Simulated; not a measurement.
# Cu2Sb2N8, PBE: a self-consistent calculation at fixed positions

Program: an electronic-structure code (development build), plane waves with its own PAW datasets. The cell is a known structure type with other elements put in, at an estimated volume. It was generated, and needn't be a real material.

## Input

Lengths are in Å, energies in eV and positions fractional. Keys for the starting density, mixing and convergence are left out.

```yaml
crystal:
  lattice:
    - [0.0, 4.538992, 0.0]
    - [5.072498, 0.0, 0.0]
    - [-1.476214, 2.269496, -5.398045]
  atoms:
    - { symbol: Cu, position: [0.7625, 0.75, 0.5] }
    - { symbol: Cu, position: [0.2375, 0.25, 0.5] }
    - { symbol: Sb, position: [0.0, 0.0, 0.0] }
    - { symbol: Sb, position: [0.5, 0.5, 0.0] }
    - { symbol: "N", position: [0.996, 0.966, 0.69] }
    - { symbol: "N", position: [0.186, 0.534, 0.31] }
    - { symbol: "N", position: [0.004, 0.034, 0.31] }
    - { symbol: "N", position: [0.814, 0.466, 0.69] }
    - { symbol: "N", position: [0.354, 0.178, 0.876] }
    - { symbol: "N", position: [0.73, 0.322, 0.124] }
    - { symbol: "N", position: [0.646, 0.822, 0.124] }
    - { symbol: "N", position: [0.27, 0.678, 0.876] }
kpoints:
  mp_grid: { grid: [4, 4, 4], shift: [0.0, 0.0, 0.0] }
magnetization:
  spin_polarized: false
scf:
  occupations: { method: fermi_dirac, width: 0.0128 }
  lower_state_search: "off"
hamiltonian:
  pseudopotentials: { kind: paw }
  xc: pbe
basis:
  ecutwfc: 420
```

## Result

- Free energy: -29259.4548 eV per cell, -2438.2879 eV per atom (its zero depends on the PAW datasets)
- Energy extrapolated to zero smearing: -29259.4519 eV per cell
- Valence electrons: 108
- k-points at the start of the run: 24
- Spin: not polarised

Electrons near each atom are the smooth valence density's integral over a sphere (radii in Å: Cu 1.40, Sb 1.40, N 1.02). The spheres may overlap, only waves up to 11 Å⁻¹ are summed, and the values aren't ionic charges.

| Atom | Electrons |
|---|---|
| Cu 1 | 18.62 |
| Cu 2 | 18.62 |
| Sb 3 | 15.55 |
| Sb 4 | 15.55 |
| N 5 | 4.78 |
| N 6 | 4.78 |
| N 7 | 4.78 |
| N 8 | 4.78 |
| N 9 | 5.05 |
| N 10 | 5.05 |
| N 11 | 5.05 |
| N 12 | 5.05 |

Long-wave Fourier components of the smooth valence density, as its integral over the cell times exp(-iG·r), in electrons:

| h k l | d, Å | Re | Im |
|---|---|---|---|
| 0 0 1 | 5.398 | -3.72 | 0.00 |
| 1 0 0 | 4.184 | 7.87 | 0.00 |
| 1 0 1 | 4.184 | -7.87 | 0.00 |
| 1 1 0 | 3.354 | -5.49 | 0.00 |
| 1 -1 1 | 3.354 | -5.49 | 0.00 |
| 1 1 1 | 3.031 | 46.5 | 0.00 |
| 1 -1 0 | 3.031 | 46.5 | 0.00 |
| 1 0 2 | 2.820 | 11.5 | 0.00 |
| 1 0 -1 | 2.820 | -11.5 | 0.00 |
| 0 0 2 | 2.699 | 34.8 | 0.00 |
| 1 1 -1 | 2.696 | 39.6 | 0.00 |
| 1 -1 2 | 2.696 | 39.6 | 0.00 |
| 0 2 -1 | 2.489 | 30.4 | 0.00 |
| 0 2 0 | 2.446 | -8.20 | 0.00 |

This state isn't known to be the ground state.
